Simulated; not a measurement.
# MnFe2Si, PBE: a self-consistent calculation at fixed positions

Program: an electronic-structure code (development build), plane waves with its own PAW datasets. The cell is strained, with displaced atoms. It was generated, and needn't be a real material.

## Input

Lengths are in Å, energies in eV and positions fractional. Keys for the starting density, mixing and convergence are left out.

```yaml
crystal:
  lattice:
    - [-0.000295, 2.801351, 2.796752]
    - [2.798286, 0.000845, 2.795612]
    - [2.796503, 2.798427, 0.002628]
  atoms:
    - { symbol: Mn, position: [0.028671, 0.948781, 0.078828] }
    - { symbol: Fe, position: [0.276091, 0.199399, 0.301316] }
    - { symbol: Fe, position: [0.740918, 0.765537, 0.765914] }
    - { symbol: Si, position: [0.504065, 0.50622, 0.469937] }
kpoints:
  mp_grid: { grid: [6, 6, 6], shift: [0.0, 0.0, 0.5] }
magnetization:
  spin_polarized: false
scf:
  occupations: { method: fermi_dirac }
  lower_state_search: "off"
hamiltonian:
  pseudopotentials: { kind: paw }
  xc: pbe
basis:
  ecutwfc: 420
```

## Result

- Free energy: -13495.6798 eV per cell, -3373.9200 eV per atom (its zero depends on the PAW datasets)
- Energy extrapolated to zero smearing: -13495.5358 eV per cell
- Valence electrons: 51
- k-points at the start of the run: 108
- Spin: not polarised

Electrons near each atom are the smooth valence density's integral over a sphere (radii in Å: Mn 1.40, Fe 1.40, Si 1.40). The spheres may overlap, only waves up to 11 Å⁻¹ are summed, and the values aren't ionic charges.

| Atom | Electrons |
|---|---|
| Mn 1 | 15.23 |
| Fe 2 | 16.38 |
| Fe 3 | 16.40 |
| Si 4 | 4.10 |

Long-wave Fourier components of the smooth valence density, as the integral over the cell of the density times exp(-iG·r), in electrons:

| h k l | d, Å | Re | Im |
|---|---|---|---|
| 1 0 0 | 3.232 | 6.73 | -1.79 |
| 1 1 1 | 3.231 | 9.24 | -4.02 |
| 0 1 0 | 3.230 | 14.0 | 4.07 |
| 0 0 1 | 3.227 | 5.67 | -4.91 |
| 1 0 1 | 2.800 | -12.1 | -0.45 |
| 0 1 1 | 2.797 | -11.1 | 0.65 |
| 1 1 0 | 2.795 | -11.1 | 0.10 |
| 1 -1 0 | 1.980 | 21.9 | -6.08 |
| 2 1 1 | 1.979 | 22.4 | -7.11 |
| 1 1 2 | 1.978 | 20.1 | -11.4 |
| 1 2 1 | 1.978 | 23.5 | -0.95 |
| 1 0 -1 | 1.977 | 23.3 | 4.87 |
| 0 1 -1 | 1.977 | 19.8 | 10.3 |
| 2 0 1 | 1.689 | 8.45 | -6.04 |

This state isn't known to be the ground state. Spin polarisation was switched off, and a magnetic state may lie much lower.
